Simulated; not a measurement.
# Sb2Ni2Sm, PBE +U: a self-consistent calculation at fixed positions

Program: an electronic-structure code (development build), plane waves with its own PAW datasets. The cell matches entry 1538978 of the Crystallography Open Database, at 1.030 times its volume per atom.

## Input

Lengths are in Å, energies in eV and positions fractional. Keys for the starting density, mixing and convergence are left out.

```yaml
crystal:
  lattice:
    - [-2.15174034, 2.15174034, 4.95289115]
    - [2.15174034, -2.15174034, 4.95289115]
    - [2.15174034, 2.15174034, -4.95289115]
  atoms:
    - { symbol: Sb, position: [0.375, 0.375, 0.0] }
    - { symbol: Sb, position: [0.625, 0.625, 0.0] }
    - { symbol: Ni, position: [0.75, 0.25, 0.5], spin: 2.0 }
    - { symbol: Ni, position: [0.25, 0.75, 0.5], spin: 2.0 }
    - { symbol: Sm, position: [0.0, 0.0, 0.0], spin: 5.0 }
kpoints:
  mp_grid: { grid: [5, 5, 6], shift: [0.0, 0.0, 0.0] }
magnetization:
  spin_polarized: true
scf:
  occupations: { method: fermi_dirac }
hamiltonian:
  pseudopotentials: { kind: paw }
  xc: pbe
  hubbard:
    projectors: all-electron-ortho-atomic
    sites:
      - { species: Ni, l: d, u_eff: 5.08 }
      - { species: Sm, l: f, u_eff: 2.25 }
basis:
  ecutwfc: 420
```

## Result

- Free energy: -32890.1958 eV per cell, -6578.0392 eV per atom (its zero depends on the PAW datasets)
- Energy extrapolated to zero smearing: -32890.1422 eV per cell
- Valence electrons: 82
- k-points at the start of the run: 76 (the crystal's symmetry wasn't imposed)
- Spin: collinear
- Total spin moment of the cell: about 5.7 μB

Electrons near each atom are the smooth valence density's integral over a sphere (radii in Å: Sb 1.40, Ni 1.38, Sm 1.40). The spheres may overlap, only waves up to 11 Å⁻¹ are summed, and the values aren't ionic charges. The spin moments are the program's own, from other spheres that don't overlap.

| Atom | Electrons | Spin moment, μB |
|---|---|---|
| Sb 1 | 13.58 | -0.01 |
| Sb 2 | 13.58 | -0.01 |
| Ni 3 | 17.96 | -0.02 |
| Ni 4 | 17.96 | -0.02 |
| Sm 5 | 13.82 | 5.65 |

Long-wave Fourier components of the smooth valence density, as its integral over the cell times exp(-iG·r), in electrons:

| h k l | d, Å | Re | Im |
|---|---|---|---|
| 1 1 -1 | 4.953 | -20.0 | 0.00 |
| 0 1 -1 | 3.947 | -4.32 | 0.00 |
| 1 0 -1 | 3.947 | -4.32 | 0.00 |
| 0 1 0 | 3.947 | -4.32 | 0.00 |
| 1 0 0 | 3.947 | -4.32 | 0.00 |
| 1 -1 0 | 3.043 | -0.90 | 0.00 |
| 0 0 1 | 3.043 | -0.90 | 0.00 |
| 2 1 -2 | 2.620 | 18.7 | 0.00 |
| 1 2 -2 | 2.620 | 18.7 | 0.00 |
| 1 2 -1 | 2.620 | 18.7 | 0.00 |
| 2 1 -1 | 2.620 | 18.7 | 0.00 |
| 1 1 -2 | 2.593 | 32.9 | 0.00 |
| 2 0 -1 | 2.593 | 32.9 | 0.00 |
| 0 2 -1 | 2.593 | 32.9 | 0.00 |

This state isn't known to be the ground state. An open f shell has many self-consistent states, and a run often ends in a higher one.
